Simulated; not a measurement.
# LaCuGa3, a composed functional: a self-consistent calculation at fixed positions

Program: an electronic-structure code (development build), plane waves with its own PAW datasets. The cell is strained, with displaced atoms. It was generated, and needn't be a real material.

## Input

Lengths are in Å, energies in eV and positions fractional. Keys for the starting density, mixing and convergence are left out.

```yaml
crystal:
  lattice:
    - [0.020522, 4.253471, 0.015352]
    - [4.302933, 0.020522, -0.021727]
    - [2.188224, 2.118274, -5.189352]
  atoms:
    - { symbol: La, position: [0.141101, 0.148459, 0.714344] }
    - { symbol: Cu, position: [0.525059, 0.474611, 0.979651] }
    - { symbol: Ga, position: [0.851482, 0.379423, 0.246334] }
    - { symbol: Ga, position: [0.424555, 0.913377, 0.212288] }
    - { symbol: Ga, position: [0.730348, 0.783197, 0.50973] }
kpoints:
  mp_grid: { grid: [5, 5, 4], shift: [0.0, 0.5, 0.5] }
magnetization:
  spin_polarized: false
scf:
  occupations: { method: fermi_dirac, width: 0.0117 }
  lower_state_search: "off"
hamiltonian:
  pseudopotentials: { kind: paw }
  xc: { exchange: { b88: 0.24, rpw86: 0.76 }, correlation: lda }
basis:
  ecutwfc: 420
```

## Result

- Free energy: -24574.6919 eV per cell, -4914.9384 eV per atom (its zero depends on the PAW datasets)
- Energy extrapolated to zero smearing: -24574.6913 eV per cell
- Valence electrons: 69
- k-points at the start of the run: 50
- Spin: not polarised

Electrons near each atom are the smooth valence density's integral over a sphere (radii in Å: La 1.40, Cu 1.40, Ga 1.40). The spheres may overlap, only waves up to 11 Å⁻¹ are summed, and the values aren't ionic charges.

| Atom | Electrons |
|---|---|
| La 1 | 8.26 |
| Cu 2 | 18.80 |
| Ga 3 | 12.25 |
| Ga 4 | 12.27 |
| Ga 5 | 12.35 |

Long-wave Fourier components of the smooth valence density, as its integral over the cell times exp(-iG·r), in electrons:

| h k l | d, Å | Re | Im |
|---|---|---|---|
| 0 0 1 | 5.186 | 7.06 | -12.0 |
| 0 1 1 | 3.989 | -14.5 | -10.2 |
| 0 1 0 | 3.960 | -9.03 | 1.11 |
| 1 0 0 | 3.945 | -16.7 | 11.9 |
| 1 0 1 | 3.925 | -10.3 | -3.40 |
| 1 1 1 | 3.039 | 9.82 | 2.02 |
| 1 -1 0 | 3.010 | 8.33 | -2.36 |
| 0 1 2 | 2.709 | -11.3 | 2.93 |
| 1 0 -1 | 2.692 | -19.4 | -9.06 |
| 0 1 -1 | 2.682 | -14.9 | -8.43 |
| 1 0 2 | 2.673 | -16.4 | 8.43 |
| 1 1 2 | 2.625 | 3.58 | 25.0 |
| 1 1 0 | 2.620 | 1.05 | -17.8 |
| 1 -1 -1 | 2.618 | 2.69 | -28.5 |

This state isn't known to be the ground state.
